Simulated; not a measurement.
# Ni2Cl4, r2SCAN +U with spin-orbit coupling: a self-consistent calculation at fixed positions

Program: an electronic-structure code (development build), plane waves with its own PAW datasets. The cell is a known structure type with other elements put in, at an estimated volume. It was generated, and needn't be a real material.

## Input

Lengths are in Å, energies in eV and positions fractional. Keys for the starting density, mixing and convergence are left out.

```yaml
crystal:
  lattice:
    - [5.77854838, 0.0, 0.0]
    - [0.0, 5.77854838, 0.0]
    - [0.0, 0.0, 3.79853847]
  atoms:
    - { symbol: Ni, position: [0.0, 0.0, 0.0] }
    - { symbol: Ni, position: [0.5, 0.5, 0.5] }
    - { symbol: Cl, position: [0.304, 0.304, 0.0] }
    - { symbol: Cl, position: [0.696, 0.696, 0.0] }
    - { symbol: Cl, position: [0.804, 0.196, 0.5] }
    - { symbol: Cl, position: [0.196, 0.804, 0.5] }
kpoints:
  mp_grid: { grid: [3, 3, 5], shift: [0.0, 0.0, 0.0] }
magnetization:
  noncollinear: true
  spin_orbit: true
scf:
  occupations: { method: fermi_dirac }
hamiltonian:
  pseudopotentials: { kind: paw_fr }
  xc: r2scan
  hubbard:
    projectors: all-electron-ortho-atomic
    sites: [{ species: Ni, l: d, u: 6.0, j: 0.69 }]
basis:
  ecutwfc: 500
```

## Result

- Free energy: -16019.9430 eV per cell, -2669.9905 eV per atom (its zero depends on the PAW datasets)
- Energy extrapolated to zero smearing: -16019.9418 eV per cell
- Valence electrons: 64
- k-points at the start of the run: 9
- Spin: spinor wavefunctions, with every site's spin moment under 0.01 μB

Electrons near each atom are the smooth valence density's integral over a sphere (radii in Å: Ni 1.38, Cl 1.28). The spheres may overlap, only waves up to 11 Å⁻¹ are summed, and the values aren't ionic charges.

| Atom | Electrons |
|---|---|
| Ni 1 | 17.02 |
| Ni 2 | 17.02 |
| Cl 3 | 6.22 |
| Cl 4 | 6.22 |
| Cl 5 | 6.22 |
| Cl 6 | 6.22 |

Eigenvalues of the Hubbard occupation matrices (spin and orbital together):

- Ni 1 3d: 0.24 0.24 0.99 0.99 1.00 1.00 1.00 1.00 1.00 1.00
- Ni 2 3d: 0.24 0.24 0.99 0.99 1.00 1.00 1.00 1.00 1.00 1.00

Long-wave Fourier components of the smooth valence density, as its integral over the cell times exp(-iG·r), in electrons:

| h k l | d, Å | Re | Im |
|---|---|---|---|
| 1 1 0 | 4.086 | 32.1 | 0.00 |
| 1 -1 0 | 4.086 | 32.1 | 0.00 |
| 0 1 1 | 3.174 | 22.5 | 0.00 |
| 0 1 -1 | 3.174 | 22.5 | 0.00 |
| 1 0 1 | 3.174 | 22.5 | 0.00 |
| 1 0 -1 | 3.174 | 22.5 | 0.00 |
| 0 2 0 | 2.889 | 16.3 | 0.00 |
| 2 0 0 | 2.889 | 16.3 | 0.00 |
| 1 1 1 | 2.782 | -11.1 | 0.00 |
| 1 1 -1 | 2.782 | -11.1 | 0.00 |
| 1 -1 1 | 2.782 | 11.1 | 0.00 |
| 1 -1 -1 | 2.782 | 11.1 | 0.00 |
| 1 2 0 | 2.584 | 6.49 | 0.00 |
| 1 -2 0 | 2.584 | -6.49 | 0.00 |

A later search on this cell and these settings reached a lower state, so the state above isn't the ground state.
